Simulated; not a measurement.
# Au2Al4, LDA: a self-consistent calculation at fixed positions

Program: an electronic-structure code (development build), plane waves with its own PAW datasets. The cell is strained, with displaced atoms. It was generated, and needn't be a real material.

## Input

Lengths are in Å, energies in eV and positions fractional. Keys for the starting density, mixing and convergence are left out.

```yaml
crystal:
  lattice:
    - [-3.187416, 6.231462, 2.954112]
    - [3.02171, -0.137228, 3.062861]
    - [3.003448, 3.08323, -0.118966]
  atoms:
    - { symbol: Au, position: [0.978965, 0.995835, 0.983927] }
    - { symbol: Au, position: [0.474148, 0.470823, 0.077017] }
    - { symbol: Al, position: [0.114831, 0.369226, 0.28321] }
    - { symbol: Al, position: [0.622184, 0.836696, 0.322373] }
    - { symbol: Al, position: [0.322774, 0.121841, 0.791283] }
    - { symbol: Al, position: [0.906685, 0.665749, 0.694046] }
kpoints:
  mp_grid: { grid: [3, 5, 5], shift: [0.0, 0.0, 0.0] }
magnetization:
  spin_polarized: false
scf:
  occupations: { method: fermi_dirac, width: 0.0112 }
  lower_state_search: "off"
hamiltonian:
  pseudopotentials: { kind: paw }
  xc: lda
basis:
  ecutwfc: 420
```

## Result

- Free energy: -27783.2105 eV per cell, -4630.5351 eV per atom (its zero depends on the PAW datasets)
- Energy extrapolated to zero smearing: -27783.2102 eV per cell
- Valence electrons: 50
- k-points at the start of the run: 38
- Spin: not polarised

Electrons near each atom are the smooth valence density's integral over a sphere (radii in Å: Au 1.40, Al 1.40). The spheres may overlap, only waves up to 11 Å⁻¹ are summed, and the values aren't ionic charges.

| Atom | Electrons |
|---|---|
| Au 1 | 18.23 |
| Au 2 | 18.00 |
| Al 3 | 2.17 |
| Al 4 | 1.96 |
| Al 5 | 2.10 |
| Al 6 | 2.16 |

Long-wave Fourier components of the smooth valence density, as its integral over the cell times exp(-iG·r), in electrons:

| h k l | d, Å | Re | Im |
|---|---|---|---|
| 1 0 0 | 7.138 | 0.99 | -1.21 |
| 1 0 1 | 3.792 | 0.38 | 7.28 |
| 0 1 0 | 3.773 | 0.27 | -1.90 |
| 1 -1 0 | 3.650 | 27.6 | 1.18 |
| 0 0 1 | 3.622 | 24.7 | -4.89 |
| 0 1 1 | 3.622 | 0.66 | 5.52 |
| 2 0 0 | 3.569 | 25.5 | 7.53 |
| 1 1 1 | 3.442 | 25.7 | 1.56 |
| 2 0 1 | 3.129 | 21.1 | 2.50 |
| 1 1 0 | 3.091 | 21.1 | 5.85 |
| 1 -1 -1 | 3.052 | 20.6 | 5.00 |
| 2 -1 0 | 2.897 | -0.40 | 0.84 |
| 1 0 -1 | 2.862 | 2.07 | -6.75 |
| 2 1 1 | 2.755 | -0.93 | 3.68 |

This state isn't known to be the ground state.
